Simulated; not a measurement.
# Ba2Mn4O6, r2SCAN: a self-consistent calculation at fixed positions

Program: an electronic-structure code (development build), plane waves with its own PAW datasets. The cell matches entry 2002227 of the Crystallography Open Database, at 1.020 times its volume per atom.

## Input

Lengths are in Å, energies in eV and positions fractional. Keys for the starting density, mixing and convergence are left out.

```yaml
crystal:
  lattice:
    - [0.0, 4.41456988, 0.0]
    - [5.52047752, -2.20728494, 1.78797631]
    - [-11.04095504, 0.0, 3.57595261]
  atoms:
    - { symbol: Ba, position: [0.25, 0.5, 0.25] }
    - { symbol: Ba, position: [0.75, 0.5, 0.75] }
    - { symbol: Mn, position: [0.09415, 0.1883, 0.40585], spin: 4.5 }
    - { symbol: Mn, position: [0.59415, 0.1883, 0.90585], spin: -4.5 }
    - { symbol: Mn, position: [0.40585, 0.8117, 0.09415], spin: 4.5 }
    - { symbol: Mn, position: [0.90585, 0.8117, 0.59415], spin: -4.5 }
    - { symbol: O, position: [0.1015, 0.203, 0.8985] }
    - { symbol: O, position: [0.6015, 0.203, 0.3985] }
    - { symbol: O, position: [0.3985, 0.797, 0.6015] }
    - { symbol: O, position: [0.8985, 0.797, 0.1015] }
    - { symbol: O, position: [0.0, 0.0, 0.5] }
    - { symbol: O, position: [0.5, 0.0, 0.0] }
kpoints:
  mp_grid: { grid: [5, 5, 3], shift: [0.0, 0.0, 0.5] }
magnetization:
  spin_polarized: true
scf:
  occupations: { method: methfessel_paxton, width: 0.0228 }
hamiltonian:
  pseudopotentials: { kind: paw }
  xc: r2scan
basis:
  ecutwfc: 500
```

## Result

- Free energy: -30967.5435 eV per cell, -2580.6286 eV per atom (its zero depends on the PAW datasets)
- Energy extrapolated to zero smearing: -30967.5435 eV per cell
- Valence electrons: 116
- k-points at the start of the run: 24
- Spin: collinear
- Total spin moment of the cell: about 0.0 μB

Electrons near each atom are the smooth valence density's integral over a sphere (radii in Å: Ba 1.40, Mn 1.40, O 0.95). The spheres may overlap, only waves up to 11 Å⁻¹ are summed, and the values aren't ionic charges. The spin moments are the program's own, from other spheres that don't overlap.

| Atom | Electrons | Spin moment, μB |
|---|---|---|
| Ba 1 | 7.40 | -0.01 |
| Ba 2 | 7.40 | 0.01 |
| Mn 3 | 14.22 | 4.00 |
| Mn 4 | 14.22 | -4.00 |
| Mn 5 | 14.22 | 4.00 |
| Mn 6 | 14.22 | -4.00 |
| O 7 | 5.69 | -0.08 |
| O 8 | 5.69 | 0.08 |
| O 9 | 5.69 | -0.08 |
| O 10 | 5.69 | 0.08 |
| O 11 | 5.67 | 0.00 |
| O 12 | 5.67 | 0.00 |

Long-wave Fourier components of the smooth valence density, as its integral over the cell times exp(-iG·r), in electrons:

| h k l | d, Å | Re | Im |
|---|---|---|---|
| 0 1 -2 | 5.521 | -30.9 | 0.00 |
| 1 0 -1 | 4.099 | -11.8 | 0.00 |
| 1 -1 1 | 4.099 | -11.8 | 0.00 |
| 0 1 0 | 3.402 | 23.9 | 0.00 |
| 0 0 2 | 3.402 | 23.9 | 0.00 |
| 1 1 -3 | 2.827 | 20.3 | 0.00 |
| 1 -2 3 | 2.827 | 20.3 | 0.00 |
| 1 0 1 | 2.779 | -36.8 | 0.00 |
| 1 -1 -1 | 2.779 | -36.8 | 0.00 |
| 0 2 -4 | 2.760 | 21.9 | 0.00 |
| 0 2 -2 | 2.565 | -43.8 | 0.00 |
| 0 1 -4 | 2.565 | -43.8 | 0.00 |
| 1 1 -1 | 2.482 | 0.85 | 0.00 |
| 1 -2 1 | 2.482 | 0.85 | 0.00 |

This state isn't known to be the ground state.
